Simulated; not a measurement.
# Nb4Co4Si4, a composed functional: a self-consistent calculation at fixed positions

Program: an electronic-structure code (development build), plane waves with its own PAW datasets. The cell is a known structure type with other elements put in, at an estimated volume. It was generated, and needn't be a real material.

## Input

Lengths are in Å, energies in eV and positions fractional. Keys for the starting density, mixing and convergence are left out.

```yaml
crystal:
  lattice:
    - [6.125044, 0.0, 0.0]
    - [0.0, 3.699965, 0.0]
    - [0.0, 0.0, 7.053431]
  atoms:
    - { symbol: Nb, position: [0.025, 0.25, 0.82161] }
    - { symbol: Nb, position: [0.475, 0.75, 0.32161] }
    - { symbol: Nb, position: [0.525, 0.25, 0.67839] }
    - { symbol: Nb, position: [0.975, 0.75, 0.17839] }
    - { symbol: Co, position: [0.14461, 0.25, 0.4399] }
    - { symbol: Co, position: [0.35539, 0.75, 0.9399] }
    - { symbol: Co, position: [0.64461, 0.25, 0.0601] }
    - { symbol: Co, position: [0.85539, 0.75, 0.5601] }
    - { symbol: Si, position: [0.2666, 0.25, 0.1243] }
    - { symbol: Si, position: [0.2334, 0.75, 0.6243] }
    - { symbol: Si, position: [0.7666, 0.25, 0.3757] }
    - { symbol: Si, position: [0.7334, 0.75, 0.8757] }
kpoints:
  mp_grid: { grid: [3, 5, 3], shift: [0.0, 0.0, 0.0] }
magnetization:
  spin_polarized: false
scf:
  occupations: { method: tetrahedron }
  lower_state_search: "off"
hamiltonian:
  pseudopotentials: { kind: paw }
  xc: { exchange: r2scan, correlation: pbe }
basis:
  ecutwfc: 500
```

## Result

- Free energy: -41340.2066 eV per cell, -3445.0172 eV per atom (its zero depends on the PAW datasets)
- Valence electrons: 136
- k-points at the start of the run: 12
- Spin: not polarised

Electrons near each atom are the smooth valence density's integral over a sphere (radii in Å: Nb 1.40, Co 1.39, Si 1.40). The spheres may overlap, only waves up to 11 Å⁻¹ are summed, and the values aren't ionic charges.

| Atom | Electrons |
|---|---|
| Nb 1 | 11.36 |
| Nb 2 | 11.36 |
| Nb 3 | 11.36 |
| Nb 4 | 11.36 |
| Co 5 | 17.26 |
| Co 6 | 17.26 |
| Co 7 | 17.26 |
| Co 8 | 17.26 |
| Si 9 | 4.12 |
| Si 10 | 4.12 |
| Si 11 | 4.12 |
| Si 12 | 4.12 |

Long-wave Fourier components of the smooth valence density, as its integral over the cell times exp(-iG·r), in electrons:

| h k l | d, Å | Re | Im |
|---|---|---|---|
| 1 0 1 | 4.625 | -18.1 | 0.00 |
| 1 0 -1 | 4.625 | -18.1 | 0.00 |
| 0 0 2 | 3.527 | 20.1 | 0.00 |
| 0 1 1 | 3.276 | 3.29 | 0.00 |
| 0 1 -1 | 3.276 | -3.29 | 0.00 |
| 2 0 0 | 3.062 | 9.12 | 0.00 |
| 1 0 2 | 3.056 | 26.3 | 0.00 |
| 1 0 -2 | 3.056 | -26.3 | 0.00 |
| 1 1 1 | 2.889 | 31.8 | 0.00 |
| 1 1 -1 | 2.889 | 31.8 | 0.00 |
| 1 -1 1 | 2.889 | -31.8 | 0.00 |
| 1 -1 -1 | 2.889 | -31.8 | 0.00 |
| 2 0 1 | 2.809 | -10.0 | 0.00 |
| 2 0 -1 | 2.809 | 10.0 | 0.00 |

This state isn't known to be the ground state.
